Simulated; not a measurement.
# Sc2Ce2Si2, PBE: a self-consistent calculation at fixed positions

Program: an electronic-structure code (development build), plane waves with its own PAW datasets. The cell is strained, with displaced atoms. It was generated, and needn't be a real material.

## Input

Lengths are in Å, energies in eV and positions fractional. Keys for the starting density, mixing and convergence are left out.

```yaml
crystal:
  lattice:
    - [-0.032666, 4.37255, -0.034408]
    - [4.337868, -0.032666, 0.012015]
    - [2.13053, 2.23315, -7.759039]
  atoms:
    - { symbol: Sc, position: [0.493082, 0.997583, 0.018322] }
    - { symbol: Sc, position: [0.989848, 0.490888, 0.01079] }
    - { symbol: Ce, position: [0.349024, 0.319817, 0.35644] }
    - { symbol: Ce, position: [0.637739, 0.66482, 0.661981] }
    - { symbol: Si, position: [0.116545, 0.112676, 0.743361] }
    - { symbol: Si, position: [0.869885, 0.889164, 0.236113] }
kpoints:
  mp_grid: { grid: [4, 4, 3], shift: [0.5, 0.0, 0.0] }
magnetization:
  spin_polarized: false
scf:
  occupations: { method: fermi_dirac }
  lower_state_search: "off"
hamiltonian:
  pseudopotentials: { kind: paw }
  xc: pbe
basis:
  ecutwfc: 420
```

## Result

- Free energy: -18697.5518 eV per cell, -3116.2586 eV per atom (its zero depends on the PAW datasets)
- Energy extrapolated to zero smearing: -18697.2538 eV per cell
- Valence electrons: 54
- k-points at the start of the run: 24
- Spin: not polarised

Electrons near each atom are the smooth valence density's integral over a sphere (radii in Å: Sc 1.40, Ce 1.40, Si 1.40). The spheres may overlap, only waves up to 11 Å⁻¹ are summed, and the values aren't ionic charges.

| Atom | Electrons |
|---|---|
| Sc 1 | 9.59 |
| Sc 2 | 9.59 |
| Ce 3 | 9.32 |
| Ce 4 | 9.30 |
| Si 5 | 3.27 |
| Si 6 | 3.37 |

Long-wave Fourier components of the smooth valence density, as its integral over the cell times exp(-iG·r), in electrons:

| h k l | d, Å | Re | Im |
|---|---|---|---|
| 0 0 1 | 7.747 | 8.27 | -1.13 |
| 1 0 1 | 4.225 | -1.00 | 0.98 |
| 1 0 0 | 4.190 | -5.65 | -0.07 |
| 0 1 0 | 4.183 | -3.28 | -0.69 |
| 0 1 1 | 4.171 | -3.63 | -0.47 |
| 0 0 2 | 3.873 | 6.63 | -2.85 |
| 1 0 2 | 3.363 | 8.34 | -0.35 |
| 0 1 -1 | 3.330 | 8.68 | 1.32 |
| 0 1 2 | 3.313 | 8.18 | -1.92 |
| 1 0 -1 | 3.311 | 8.51 | 0.94 |
| 1 -1 0 | 3.102 | -1.06 | -0.17 |
| 1 1 1 | 3.056 | -1.25 | 0.55 |
| 1 -1 1 | 2.895 | -17.9 | 1.29 |
| 1 -1 -1 | 2.865 | -15.6 | -1.47 |

This state isn't known to be the ground state.
